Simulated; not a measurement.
# S4K4Na4, a composed functional: a self-consistent calculation at fixed positions

Program: an electronic-structure code (development build), plane waves with its own PAW datasets. The cell is a known structure type with other elements put in, then strained and with its atoms displaced. It was generated, and needn't be a real material.

## Input

Lengths are in Å, energies in eV and positions fractional. Keys for the starting density, mixing and convergence are left out.

```yaml
crystal:
  lattice:
    - [8.007648, 0.028083, -0.028513]
    - [0.01692, 4.987134, -0.031234]
    - [-0.031002, -0.056367, 8.729226]
  atoms:
    - { symbol: S, position: [0.277866, 0.147773, 0.881927] }
    - { symbol: S, position: [0.196367, 0.745479, 0.362759] }
    - { symbol: S, position: [0.759334, 0.158776, 0.599448] }
    - { symbol: S, position: [0.724227, 0.745001, 0.103006] }
    - { symbol: K, position: [0.009074, 0.306473, 0.203305] }
    - { symbol: K, position: [0.49075, 0.76859, 0.6804] }
    - { symbol: K, position: [0.496431, 0.224071, 0.354375] }
    - { symbol: K, position: [0.011288, 0.738901, 0.792437] }
    - { symbol: Na, position: [0.163217, 0.262702, 0.550956] }
    - { symbol: Na, position: [0.346886, 0.768071, 0.048135] }
    - { symbol: Na, position: [0.641126, 0.235679, 0.95094] }
    - { symbol: Na, position: [0.812025, 0.725916, 0.403895] }
kpoints:
  mp_grid: { grid: [3, 4, 2], shift: [0.5, 0.5, 0.0] }
magnetization:
  spin_polarized: false
scf:
  occupations: { method: fermi_dirac, width: 0.0585 }
  lower_state_search: "off"
hamiltonian:
  pseudopotentials: { kind: paw }
  xc:
    exchange: { pbe: { weight: 1.0, kappa: 0.81, mu: 0.1024 } }
    correlation: pbe
basis:
  ecutwfc: 420
```

## Result

- Free energy: -15433.1514 eV per cell, -1286.0960 eV per atom (its zero depends on the PAW datasets)
- Energy extrapolated to zero smearing: -15433.1514 eV per cell
- Valence electrons: 96
- k-points at the start of the run: 12
- Spin: not polarised

Electrons near each atom are the smooth valence density's integral over a sphere (radii in Å: S 1.32, K 1.40, Na 1.40). The spheres may overlap, only waves up to 11 Å⁻¹ are summed, and the values aren't ionic charges.

| Atom | Electrons |
|---|---|
| S 1 | 5.22 |
| S 2 | 5.18 |
| S 3 | 5.19 |
| S 4 | 5.18 |
| K 5 | 7.84 |
| K 6 | 7.85 |
| K 7 | 7.84 |
| K 8 | 7.82 |
| Na 9 | 8.21 |
| Na 10 | 8.33 |
| Na 11 | 8.23 |
| Na 12 | 8.29 |

Long-wave Fourier components of the smooth valence density, as the integral over the cell of the density times exp(-iG·r), in electrons:

| h k l | d, Å | Re | Im |
|---|---|---|---|
| 0 0 1 | 8.729 | -2.32 | -1.70 |
| 1 0 0 | 8.007 | -2.27 | -1.09 |
| 1 0 -1 | 5.921 | -9.37 | 1.97 |
| 1 0 1 | 5.880 | -4.01 | -3.28 |
| 0 1 0 | 4.987 | 4.10 | 2.12 |
| 0 0 2 | 4.364 | 6.30 | 3.93 |
| 0 1 -1 | 4.354 | 2.81 | -2.21 |
| 0 1 1 | 4.306 | -0.42 | 8.40 |
| 1 1 0 | 4.246 | -7.38 | -0.01 |
| 1 -1 0 | 4.220 | -5.44 | -1.68 |
| 2 0 0 | 4.004 | -2.51 | -4.15 |
| 1 0 -2 | 3.844 | -6.26 | 0.99 |
| 1 1 -1 | 3.840 | 12.9 | -7.48 |
| 1 0 2 | 3.821 | -10.4 | 0.01 |

This state isn't known to be the ground state.
